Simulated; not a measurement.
# Mn2Br8, a composed functional: a self-consistent calculation at fixed positions

Program: an electronic-structure code (development build), plane waves with its own PAW datasets. The cell is a known structure type with other elements put in, then strained and with its atoms displaced. It was generated, and needn't be a real material.

## Input

Lengths are in Å, energies in eV and positions fractional. Keys for the starting density, mixing and convergence are left out.

```yaml
crystal:
  lattice:
    - [-0.03957, 7.13779, -0.011135]
    - [4.098425, -3.598875, 4.635988]
    - [4.443839, 3.551428, -4.660423]
  atoms:
    - { symbol: Mn, position: [0.195862, 0.980456, 0.004753] }
    - { symbol: Mn, position: [0.749109, 0.969242, 0.022078] }
    - { symbol: Br, position: [0.192537, 0.257879, 0.848661] }
    - { symbol: Br, position: [0.785277, 0.770886, 0.192688] }
    - { symbol: Br, position: [0.287757, 0.725277, 0.681619] }
    - { symbol: Br, position: [0.231486, 0.260844, 0.319425] }
    - { symbol: Br, position: [0.722161, 0.268252, 0.318079] }
    - { symbol: Br, position: [0.773415, 0.799886, 0.685964] }
    - { symbol: Br, position: [0.693091, 0.210279, 0.846361] }
    - { symbol: Br, position: [0.304209, 0.78274, 0.178443] }
kpoints:
  mp_grid: { grid: [3, 3, 3], shift: [0.0, 0.0, 0.5] }
magnetization:
  spin_polarized: false
scf:
  occupations: { method: fermi_dirac, width: 0.0499 }
  lower_state_search: "off"
hamiltonian:
  pseudopotentials: { kind: paw }
  xc: { exchange: { pbe: 0.3, b88: 0.7 }, correlation: vwn5 }
basis:
  ecutwfc: 420
```

## Result

- Free energy: -30514.1741 eV per cell, -3051.4174 eV per atom (its zero depends on the PAW datasets)
- Energy extrapolated to zero smearing: -30514.0870 eV per cell
- Valence electrons: 86
- k-points at the start of the run: 14
- Spin: not polarised

Electrons near each atom are the smooth valence density's integral over a sphere (radii in Å: Mn 1.40, Br 1.40). The spheres may overlap, only waves up to 11 Å⁻¹ are summed, and the values aren't ionic charges.

| Atom | Electrons |
|---|---|
| Mn 1 | 14.18 |
| Mn 2 | 14.42 |
| Br 3 | 5.99 |
| Br 4 | 6.13 |
| Br 5 | 5.97 |
| Br 6 | 5.96 |
| Br 7 | 5.97 |
| Br 8 | 6.02 |
| Br 9 | 5.98 |
| Br 10 | 6.02 |

Long-wave Fourier components of the smooth valence density, as its integral over the cell times exp(-iG·r), in electrons:

| h k l | d, Å | Re | Im |
|---|---|---|---|
| 0 0 1 | 6.426 | 28.5 | -3.33 |
| 0 1 0 | 6.149 | 29.4 | 3.77 |
| 1 -1 1 | 5.667 | 1.72 | -0.70 |
| 1 0 0 | 5.650 | 2.93 | 0.88 |
| 1 -1 0 | 5.505 | 5.19 | 4.26 |
| 1 0 1 | 5.445 | 5.78 | 0.67 |
| 0 1 -1 | 4.642 | 26.3 | 3.75 |
| 0 1 1 | 4.267 | 24.2 | 1.25 |
| 1 0 -1 | 3.595 | 2.43 | 0.27 |
| 1 -1 2 | 3.587 | 7.24 | -2.27 |
| 2 -1 1 | 3.569 | -20.0 | -2.44 |
| 1 -2 1 | 3.504 | 3.89 | -0.33 |
| 1 1 0 | 3.480 | 2.44 | 2.60 |
| 1 -1 -1 | 3.465 | 5.67 | 0.63 |

This state isn't known to be the ground state.
